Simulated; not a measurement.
# Au4Sn4, a composed functional: a self-consistent calculation at fixed positions

Program: an electronic-structure code (development build), plane waves with its own PAW datasets. The cell is a slab in vacuum. It was generated, and needn't be a real material.

## Input

Lengths are in Å, energies in eV and positions fractional. Keys for the starting density, mixing and convergence are left out.

```yaml
crystal:
  lattice:
    - [7.65365, 0.0, 0.0]
    - [2.133062, 8.047487, 0.0]
    - [0.0, 0.0, 19.25577949]
  atoms:
    - { symbol: Au, position: [0.834256, 0.054556, 0.53440811] }
    - { symbol: Au, position: [0.813239, 0.644272, 0.55857409] }
    - { symbol: Au, position: [0.44364, 0.677147, 0.45919619] }
    - { symbol: Au, position: [0.414716, 0.227072, 0.45097843] }
    - { symbol: Sn, position: [0.139976, 0.509065, 0.47010057] }
    - { symbol: Sn, position: [0.754218, 0.351842, 0.46477006] }
    - { symbol: Sn, position: [0.196884, 0.033145, 0.48475449] }
    - { symbol: Sn, position: [0.66336, 0.830596, 0.44142591] }
kpoints:
  mp_grid: { grid: [3, 3, 1], shift: [0.5, 0.0, 0.0] }
magnetization:
  spin_polarized: false
scf:
  occupations: { method: fermi_dirac }
  lower_state_search: "off"
hamiltonian:
  pseudopotentials: { kind: paw }
  xc: { exchange: { rpbe: 0.82, pbe: 0.18 }, correlation: pbesol }
efield:
  axis: 3
  dipole_correction: true
basis:
  ecutwfc: 420
```

## Result

- Free energy: -76866.6887 eV per cell, -9608.3361 eV per atom (its zero depends on the PAW datasets)
- Energy extrapolated to zero smearing: -76866.5781 eV per cell
- Valence electrons: 132
- k-points at the start of the run: 5
- Spin: not polarised

Electrons near each atom are the smooth valence density's integral over a sphere (radii in Å: Au 1.40, Sn 1.40). The spheres may overlap, only waves up to 11 Å⁻¹ are summed, and the values aren't ionic charges.

| Atom | Electrons |
|---|---|
| Au 1 | 17.71 |
| Au 2 | 17.69 |
| Au 3 | 17.88 |
| Au 4 | 17.78 |
| Sn 5 | 12.03 |
| Sn 6 | 12.03 |
| Sn 7 | 12.05 |
| Sn 8 | 12.24 |

Long-wave Fourier components of the smooth valence density, as its integral over the cell times exp(-iG·r), in electrons:

| h k l | d, Å | Re | Im |
|---|---|---|---|
| 0 0 1 | 19.256 | -125 | -11.5 |
| 0 0 2 | 9.628 | 107 | 21.3 |
| 0 1 0 | 8.047 | -1.20 | 5.34 |
| 0 1 1 | 7.425 | -2.56 | -2.83 |
| 0 1 -1 | 7.425 | 4.11 | -5.81 |
| 1 0 0 | 7.398 | -9.92 | 18.0 |
| 1 0 1 | 6.906 | -0.55 | -2.91 |
| 1 0 -1 | 6.906 | 18.5 | -29.4 |
| 0 0 3 | 6.419 | -80.3 | -28.1 |
| 1 1 0 | 6.311 | -9.90 | -2.18 |
| 0 1 2 | 6.175 | 6.45 | -1.71 |
| 0 1 -2 | 6.175 | -5.62 | 4.82 |
| 1 1 1 | 5.997 | 7.40 | 2.71 |
| 1 1 -1 | 5.997 | 9.02 | 1.76 |

This state isn't known to be the ground state.
